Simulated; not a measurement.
# SeF4, PBE: a self-consistent calculation at fixed positions

Program: an electronic-structure code (development build), plane waves with its own PAW datasets. The system is an isolated atom, molecule or cluster in a periodic box.

## Input

Lengths are in Å, energies in eV and positions fractional. Keys for the starting density, mixing and convergence are left out.

```yaml
crystal:
  lattice:
    - [12.427516, 0.0, 0.0]
    - [0.0, 12.392889, 0.0]
    - [0.0, 0.0, 12.796342]
  atoms:
    - { symbol: Se, position: [0.525224468, 0.467044878, 0.494483246] }
    - { symbol: F, position: [0.595314315, 0.415871461, 0.613066092] }
    - { symbol: F, position: [0.509564519, 0.60046938, 0.50465217] }
    - { symbol: F, position: [0.398417386, 0.39953062, 0.481706111] }
    - { symbol: F, position: [0.601582614, 0.432245061, 0.386933908] }
kpoints:
  mp_grid: { grid: [1, 1, 1], shift: [0.0, 0.0, 0.0] }
magnetization:
  spin_polarized: false
scf:
  occupations: { method: fermi_dirac }
  lower_state_search: "off"
hamiltonian:
  pseudopotentials: { kind: paw }
  xc: pbe
basis:
  ecutwfc: 420
```

## Result

- Free energy: -8698.0249 eV per cell, -1739.6050 eV per atom (its zero depends on the PAW datasets)
- Energy extrapolated to zero smearing: -8698.0249 eV per cell
- Valence electrons: 44
- k-points at the start of the run: 1
- Spin: not polarised

Electrons near each atom are the smooth valence density's integral over a sphere (radii in Å: Se 1.40, F 0.96). The spheres may overlap, only waves up to 11 Å⁻¹ are summed, and the values aren't ionic charges.

| Atom | Electrons |
|---|---|
| Se 1 | 16.73 |
| F 2 | 6.65 |
| F 3 | 6.77 |
| F 4 | 6.68 |
| F 5 | 6.73 |

Long-wave Fourier components of the smooth valence density, as its integral over the cell times exp(-iG·r), in electrons:

| h k l | d, Å | Re | Im |
|---|---|---|---|
| 0 0 1 | 12.796 | -39.6 | -1.06 |
| 1 0 0 | 12.428 | -38.9 | 6.76 |
| 0 1 0 | 12.393 | -38.4 | -9.60 |
| 1 0 1 | 8.915 | 35.0 | -3.90 |
| 1 0 -1 | 8.915 | 35.6 | -5.47 |
| 0 1 1 | 8.902 | 34.4 | 8.98 |
| 0 1 -1 | 8.902 | 34.9 | 6.70 |
| 1 1 0 | 8.775 | 35.5 | 1.00 |
| 1 -1 0 | 8.775 | 32.6 | -13.8 |
| 1 1 1 | 7.237 | -31.3 | -1.83 |
| 1 1 -1 | 7.237 | -31.8 | -0.98 |
| 1 -1 1 | 7.237 | -30.5 | 9.24 |
| 1 -1 -1 | 7.237 | -30.3 | 11.8 |
| 0 0 2 | 6.398 | 29.0 | 2.03 |

This state isn't known to be the ground state.
